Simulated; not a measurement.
# LaFO, PBE: a self-consistent calculation at fixed positions

Program: an electronic-structure code (development build), plane waves with its own PAW datasets. The system is an isolated atom, molecule or cluster in a periodic box.

## Input

Lengths are in Å, energies in eV and positions fractional. Keys for the starting density, mixing and convergence are left out.

```yaml
crystal:
  lattice:
    - [11.707739, 0.0, 0.0]
    - [0.0, 14.139537, 0.0]
    - [0.0, 0.0, 13.142461]
  atoms:
    - { symbol: La, position: [0.515146334, 0.565712623, 0.58503402] }
    - { symbol: F, position: [0.458430348, 0.379586887, 0.591615086] }
    - { symbol: O, position: [0.541569652, 0.620413113, 0.408384914] }
kpoints:
  mp_grid: { grid: [1, 1, 1], shift: [0.0, 0.0, 0.0] }
magnetization:
  spin_polarized: false
scf:
  occupations: { method: gaussian, width: 0.0372 }
  lower_state_search: "off"
hamiltonian:
  pseudopotentials: { kind: paw }
  xc: pbe
basis:
  ecutwfc: 420
```

## Result

- Free energy: -7623.3425 eV per cell, -2541.1142 eV per atom (its zero depends on the PAW datasets)
- Energy extrapolated to zero smearing: -7623.3425 eV per cell
- Valence electrons: 24
- k-points at the start of the run: 1
- Spin: not polarised

Electrons near each atom are the smooth valence density's integral over a sphere (radii in Å: La 1.40, F 0.96, O 0.95). The spheres may overlap, only waves up to 11 Å⁻¹ are summed, and the values aren't ionic charges.

| Atom | Electrons |
|---|---|
| La 1 | 8.10 |
| F 2 | 6.57 |
| O 3 | 5.33 |

Long-wave Fourier components of the smooth valence density, as its integral over the cell times exp(-iG·r), in electrons:

| h k l | d, Å | Re | Im |
|---|---|---|---|
| 0 1 0 | 14.139 | -18.7 | 3.10 |
| 0 0 1 | 13.143 | -19.7 | 5.08 |
| 1 0 0 | 11.708 | -22.6 | 0.64 |
| 0 1 1 | 9.626 | 18.8 | -6.99 |
| 0 1 -1 | 9.626 | 12.0 | 1.86 |
| 1 1 0 | 9.018 | 14.8 | -3.47 |
| 1 -1 0 | 9.018 | 20.4 | 2.31 |
| 1 0 1 | 8.742 | 20.1 | -5.38 |
| 1 0 -1 | 8.742 | 17.0 | 4.30 |
| 1 1 1 | 7.436 | -16.4 | 6.83 |
| 1 1 -1 | 7.436 | -7.97 | -1.08 |
| 1 -1 1 | 7.436 | -14.6 | 2.56 |
| 1 -1 -1 | 7.436 | -19.0 | -6.37 |
| 0 2 0 | 7.070 | 6.32 | -5.07 |

This state isn't known to be the ground state.
